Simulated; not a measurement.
# Hg4Br4S3SeCu4, PBE: a self-consistent calculation at fixed positions

Program: an electronic-structure code (development build), plane waves with its own PAW datasets. The cell is a crystal's, with a point defect. It was generated, and needn't be a real material.

## Input

Lengths are in Å, energies in eV and positions fractional. Keys for the starting density, mixing and convergence are left out.

```yaml
crystal:
  lattice:
    - [10.047048, -0.102922, -0.06613]
    - [-0.094437, 9.237901, -0.002921]
    - [-0.02734, -0.001316, 4.219573]
  atoms:
    - { symbol: Hg, position: [0.252848, 0.223282, 0.484699] }
    - { symbol: Hg, position: [0.759138, 0.777735, 0.498711] }
    - { symbol: Br, position: [0.244578, 0.98093, 0.996217] }
    - { symbol: Br, position: [0.752814, 0.028253, 0.986847] }
    - { symbol: Hg, position: [0.490691, 0.496816, 0.509568] }
    - { symbol: Hg, position: [0.006063, 0.496119, 0.515931] }
    - { symbol: S, position: [0.470471, 0.232032, 0.500027] }
    - { symbol: Se, position: [0.516956, 0.753632, 0.519706] }
    - { symbol: S, position: [0.979874, 0.754581, 0.476125] }
    - { symbol: S, position: [0.00846, 0.253059, 0.487239] }
    - { symbol: Br, position: [0.247834, 0.53741, 0.020403] }
    - { symbol: Br, position: [0.7533, 0.463731, 0.99992] }
    - { symbol: Cu, position: [0.580486, 0.198014, 0.99968] }
    - { symbol: Cu, position: [0.421787, 0.784338, 0.988106] }
    - { symbol: Cu, position: [0.066297, 0.783933, 0.003652] }
    - { symbol: Cu, position: [0.918608, 0.219772, 0.023392] }
kpoints:
  mp_grid: { grid: [2, 2, 4], shift: [0.5, 0.0, 0.0] }
magnetization:
  spin_polarized: false
scf:
  occupations: { method: fermi_dirac }
  lower_state_search: "off"
hamiltonian:
  pseudopotentials: { kind: paw }
  xc: pbe
basis:
  ecutwfc: 420
```

## Result

- Free energy: -101065.7079 eV per cell, -6316.6067 eV per atom (its zero depends on the PAW datasets)
- Energy extrapolated to zero smearing: -101065.7069 eV per cell
- Valence electrons: 218
- k-points at the start of the run: 8
- Spin: not polarised

Electrons near each atom are the smooth valence density's integral over a sphere (radii in Å: Hg 1.40, Br 1.40, S 1.32, Se 1.40, Cu 1.40). The spheres may overlap, only waves up to 11 Å⁻¹ are summed, and the values aren't ionic charges.

| Atom | Electrons |
|---|---|
| Hg 1 | 18.73 |
| Hg 2 | 18.75 |
| Br 3 | 6.11 |
| Br 4 | 6.16 |
| Hg 5 | 18.62 |
| Hg 6 | 18.67 |
| S 7 | 5.56 |
| Se 8 | 15.34 |
| S 9 | 5.61 |
| S 10 | 5.57 |
| Br 11 | 6.03 |
| Br 12 | 6.04 |
| Cu 13 | 18.40 |
| Cu 14 | 18.52 |
| Cu 15 | 18.49 |
| Cu 16 | 18.57 |

Long-wave Fourier components of the smooth valence density, as its integral over the cell times exp(-iG·r), in electrons:

| h k l | d, Å | Re | Im |
|---|---|---|---|
| 1 0 0 | 10.045 | -7.77 | 0.95 |
| 0 1 0 | 9.236 | -12.9 | 9.04 |
| 1 -1 0 | 6.869 | -0.38 | 11.1 |
| 1 1 0 | 6.731 | -4.81 | -5.51 |
| 2 0 0 | 5.022 | 44.5 | 4.10 |
| 0 2 0 | 4.618 | -65.3 | -1.37 |
| 2 -1 0 | 4.451 | -28.1 | -13.5 |
| 2 1 0 | 4.375 | -26.2 | 9.85 |
| 1 -2 0 | 4.229 | 4.25 | -7.98 |
| 0 0 1 | 4.219 | -2.85 | -0.08 |
| 1 2 0 | 4.164 | 8.11 | 1.63 |
| 1 0 -1 | 3.908 | 9.37 | 7.28 |
| 1 0 1 | 3.872 | 8.31 | -3.27 |
| 0 1 -1 | 3.839 | 44.0 | -5.89 |

This state isn't known to be the ground state.
